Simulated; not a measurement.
# Dy2In3, PBE: a self-consistent calculation at fixed positions

Program: an electronic-structure code (development build), plane waves with its own PAW datasets. The cell is a crystal's, with a point defect. It was generated, and needn't be a real material.

## Input

Lengths are in Å, energies in eV and positions fractional. Keys for the starting density, mixing and convergence are left out.

```yaml
crystal:
  lattice:
    - [-0.029093, 0.006653, 5.962249]
    - [3.504637, -3.617265, 2.959217]
    - [3.56615, 3.649685, -2.994877]
  atoms:
    - { symbol: Dy, position: [0.287393, 0.96421, 0.949605] }
    - { symbol: Dy, position: [0.794072, 0.003348, 0.008377] }
    - { symbol: In, position: [0.613494, 0.477397, 0.725946] }
    - { symbol: In, position: [0.382941, 0.498335, 0.136214] }
    - { symbol: In, position: [0.815348, 0.792744, 0.448602] }
kpoints:
  mp_grid: { grid: [4, 4, 4], shift: [0.0, 0.0, 0.5] }
magnetization:
  spin_polarized: false
scf:
  occupations: { method: fermi_dirac }
  lower_state_search: "off"
hamiltonian:
  pseudopotentials: { kind: paw }
  xc: pbe
basis:
  ecutwfc: 420
```

## Result

- Free energy: -37996.6054 eV per cell, -7599.3211 eV per atom (its zero depends on the PAW datasets)
- Energy extrapolated to zero smearing: -37995.8871 eV per cell
- Valence electrons: 79
- k-points at the start of the run: 32
- Spin: not polarised

Electrons near each atom are the smooth valence density's integral over a sphere (radii in Å: Dy 1.40, In 1.40). The spheres may overlap, only waves up to 11 Å⁻¹ are summed, and the values aren't ionic charges.

| Atom | Electrons |
|---|---|
| Dy 1 | 18.10 |
| Dy 2 | 18.06 |
| In 3 | 11.46 |
| In 4 | 11.56 |
| In 5 | 11.45 |

Long-wave Fourier components of the smooth valence density, as its integral over the cell times exp(-iG·r), in electrons:

| h k l | d, Å | Re | Im |
|---|---|---|---|
| 0 0 1 | 5.093 | 27.7 | 3.41 |
| 0 1 0 | 5.047 | 14.6 | 11.9 |
| 1 0 0 | 4.616 | -10.5 | 8.89 |
| 1 1 -1 | 4.606 | -2.78 | -5.66 |
| 1 0 -1 | 4.580 | -3.71 | -9.06 |
| 1 1 0 | 4.536 | 12.5 | 7.02 |
| 0 1 -1 | 3.637 | 18.0 | -5.98 |
| 0 1 1 | 3.535 | 23.3 | -4.11 |
| 2 1 -1 | 2.981 | -1.36 | 9.65 |
| 1 1 -2 | 2.854 | -17.0 | 19.1 |
| 1 0 1 | 2.848 | -6.68 | -12.8 |
| 1 -1 0 | 2.842 | 14.7 | -0.73 |
| 1 2 -1 | 2.827 | 12.9 | 0.57 |
| 1 0 -2 | 2.823 | 8.16 | -3.14 |

This state isn't known to be the ground state.
